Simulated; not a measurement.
# S4InRe, PBEsol: a self-consistent calculation at fixed positions

Program: an electronic-structure code (development build), plane waves with its own PAW datasets. The cell is a known structure type with other elements put in, at an estimated volume. It was generated, and needn't be a real material.

## Input

Lengths are in Å, energies in eV and positions fractional. Keys for the starting density, mixing and convergence are left out.

```yaml
crystal:
  lattice:
    - [0.0, 5.590685, 0.0]
    - [5.590685, 0.0, 0.0]
    - [2.795343, 2.795343, -4.502973]
  atoms:
    - { symbol: S, position: [0.3691, 0.4359, 0.7396] }
    - { symbol: S, position: [0.5641, 0.1087, 0.2604] }
    - { symbol: S, position: [0.8913, 0.8245, 0.7396] }
    - { symbol: S, position: [0.1755, 0.6309, 0.2604] }
    - { symbol: In, position: [0.0, 0.0, 0.0] }
    - { symbol: Re, position: [0.25, 0.75, 0.5] }
kpoints:
  mp_grid: { grid: [4, 4, 4], shift: [0.0, 0.0, 0.0] }
magnetization:
  spin_polarized: false
scf:
  occupations: { method: fermi_dirac, width: 0.0209 }
  lower_state_search: "off"
hamiltonian:
  pseudopotentials: { kind: paw }
  xc: pbesol
basis:
  ecutwfc: 420
```

## Result

- Free energy: -19801.6754 eV per cell, -3300.2792 eV per atom (its zero depends on the PAW datasets)
- Energy extrapolated to zero smearing: -19801.6736 eV per cell
- Valence electrons: 52
- k-points at the start of the run: 14
- Spin: not polarised

Electrons near each atom are the smooth valence density's integral over a sphere (radii in Å: S 1.32, In 1.40, Re 1.40). The spheres may overlap, only waves up to 11 Å⁻¹ are summed, and the values aren't ionic charges.

| Atom | Electrons |
|---|---|
| S 1 | 5.69 |
| S 2 | 5.69 |
| S 3 | 5.69 |
| S 4 | 5.69 |
| In 5 | 11.63 |
| Re 6 | 15.05 |

Long-wave Fourier components of the smooth valence density, as its integral over the cell times exp(-iG·r), in electrons:

| h k l | d, Å | Re | Im |
|---|---|---|---|
| 1 0 1 | 4.750 | 8.42 | 14.1 |
| 0 1 0 | 4.750 | 8.42 | 14.1 |
| 0 1 1 | 4.750 | 8.42 | -14.1 |
| 1 0 0 | 4.750 | 8.42 | -14.1 |
| 0 0 1 | 4.503 | -2.52 | 0.00 |
| 1 1 1 | 3.953 | -1.58 | 0.00 |
| 1 -1 0 | 3.953 | -1.58 | 0.00 |
| 1 1 2 | 2.971 | 15.7 | -9.62 |
| 1 -1 1 | 2.971 | 15.7 | 9.62 |
| 1 1 0 | 2.971 | 15.7 | 9.62 |
| 1 -1 -1 | 2.971 | 15.7 | -9.62 |
| 0 2 1 | 2.795 | 6.73 | 0.00 |
| 2 0 1 | 2.795 | 6.73 | 0.00 |
| 0 1 2 | 2.645 | 7.53 | 6.04 |

This state isn't known to be the ground state.
